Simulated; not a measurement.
# Si2Se4, r2SCAN: a self-consistent calculation at fixed positions

Program: an electronic-structure code (development build), plane waves with its own PAW datasets. The cell is a slab in vacuum. It was generated, and needn't be a real material.

## Input

Lengths are in Å, energies in eV and positions fractional. Keys for the starting density, mixing and convergence are left out.

```yaml
crystal:
  lattice:
    - [5.66348, 0.0, 0.0]
    - [2.5286, 5.396213, 0.0]
    - [0.0, 0.0, 20.30818763]
  atoms:
    - { symbol: Si, position: [0.357157, 0.24344, 0.50037125] }
    - { symbol: Si, position: [0.840321, 0.265425, 0.49438154] }
    - { symbol: Se, position: [0.10256, 0.318354, 0.5814496] }
    - { symbol: Se, position: [0.152449, 0.189282, 0.4185504] }
    - { symbol: Se, position: [0.496224, 0.539602, 0.46696255] }
    - { symbol: Se, position: [0.756681, 0.960033, 0.52085476] }
kpoints:
  mp_grid: { grid: [4, 4, 1], shift: [0.5, 0.0, 0.0] }
magnetization:
  spin_polarized: false
scf:
  occupations: { method: methfessel_paxton, width: 0.0154 }
  lower_state_search: "off"
hamiltonian:
  pseudopotentials: { kind: paw }
  xc: r2scan
efield:
  axis: 3
  dipole_correction: true
basis:
  ecutwfc: 500
```

## Result

- Free energy: -23192.3565 eV per cell, -3865.3927 eV per atom (its zero depends on the PAW datasets)
- Energy extrapolated to zero smearing: -23192.3565 eV per cell
- Valence electrons: 72
- k-points at the start of the run: 8
- Spin: not polarised

Electrons near each atom are the smooth valence density's integral over a sphere (radii in Å: Si 1.40, Se 1.40). The spheres may overlap, only waves up to 11 Å⁻¹ are summed, and the values aren't ionic charges.

| Atom | Electrons |
|---|---|
| Si 1 | 4.21 |
| Si 2 | 4.27 |
| Se 3 | 15.26 |
| Se 4 | 15.34 |
| Se 5 | 15.40 |
| Se 6 | 15.36 |

Long-wave Fourier components of the smooth valence density, as its integral over the cell times exp(-iG·r), in electrons:

| h k l | d, Å | Re | Im |
|---|---|---|---|
| 0 0 1 | 20.308 | -66.6 | -1.32 |
| 0 0 2 | 10.154 | 51.9 | 2.44 |
| 0 0 3 | 6.769 | -32.5 | -3.22 |
| 0 1 0 | 5.396 | -0.76 | -23.9 |
| 0 1 1 | 5.215 | 0.53 | 19.7 |
| 0 1 -1 | 5.215 | 0.46 | 21.2 |
| 1 0 0 | 5.128 | 5.58 | -6.01 |
| 0 0 4 | 5.077 | 13.4 | 3.59 |
| 1 0 1 | 4.972 | -6.64 | 7.93 |
| 1 0 -1 | 4.972 | -0.18 | -0.79 |
| 1 1 0 | 4.897 | -9.03 | -7.70 |
| 0 1 2 | 4.765 | 0.14 | -10.9 |
| 0 1 -2 | 4.765 | 0.32 | -11.6 |
| 1 1 1 | 4.761 | 1.93 | 0.04 |

This state isn't known to be the ground state.
